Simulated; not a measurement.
# SnErPd2, r2SCAN0: a self-consistent calculation at fixed positions

Program: an electronic-structure code (development build), plane waves with its own PAW datasets. The cell is a known structure type with other elements put in, at an estimated volume. It was generated, and needn't be a real material.

## Input

Lengths are in Å, energies in eV and positions fractional. Keys for the starting density, mixing and convergence are left out.

```yaml
crystal:
  lattice:
    - [0.0, 3.348701, 3.348701]
    - [3.348701, 0.0, 3.348701]
    - [3.348701, 3.348701, 0.0]
  atoms:
    - { symbol: Sn, position: [0.5, 0.5, 0.5] }
    - { symbol: Er, position: [0.0, 0.0, 0.0] }
    - { symbol: Pd, position: [0.25, 0.25, 0.25] }
    - { symbol: Pd, position: [0.75, 0.75, 0.75] }
kpoints:
  mp_grid: { grid: [3, 3, 3], shift: [0, 0, 0] }
magnetization:
  spin_polarized: false
scf:
  occupations: { method: fermi_dirac }
hamiltonian:
  pseudopotentials: { kind: paw }
  xc: r2scan0
basis:
  ecutwfc: 500
```

## Result

The hybrid ran on the mesh above. Its free energy and density were then corrected to a 5×5×5 mesh, by adding the change that an r2SCAN run showed between the two meshes.

- Free energy: -32102.1098 eV per cell, -8025.5274 eV per atom (its zero depends on the PAW datasets)
- Valence electrons: 72
- Spin: not polarised

Electrons near each atom are the smooth valence density's integral over a sphere (radii in Å: Sn 1.40, Er 1.40, Pd 1.40). The spheres may overlap, only waves up to 11 Å⁻¹ are summed, and the values aren't ionic charges.

| Atom | Electrons |
|---|---|
| Sn 1 | 12.29 |
| Er 2 | 20.17 |
| Pd 3 | 17.40 |
| Pd 4 | 17.40 |

Long-wave Fourier components of the smooth valence density, as its integral over the cell times exp(-iG·r), in electrons:

| h k l | d, Å | Re | Im |
|---|---|---|---|
| 0 0 1 | 3.867 | 6.96 | 0.00 |
| 0 1 0 | 3.867 | 6.95 | 0.00 |
| 1 0 0 | 3.867 | 6.96 | 0.00 |
| 1 1 1 | 3.867 | 6.96 | 0.00 |
| 0 1 1 | 3.349 | -0.90 | 0.00 |
| 1 0 1 | 3.349 | -0.85 | 0.00 |
| 1 1 0 | 3.349 | -0.90 | 0.00 |
| 1 2 1 | 2.368 | 37.2 | 0.00 |
| 2 1 1 | 2.368 | 37.3 | 0.00 |
| 0 1 -1 | 2.368 | 37.2 | 0.00 |
| 1 0 -1 | 2.368 | 37.2 | 0.00 |
| 1 1 2 | 2.368 | 37.3 | 0.00 |
| 1 -1 0 | 2.368 | 37.3 | 0.00 |
| 0 1 2 | 2.019 | 5.20 | 0.00 |

This state isn't known to be the ground state.
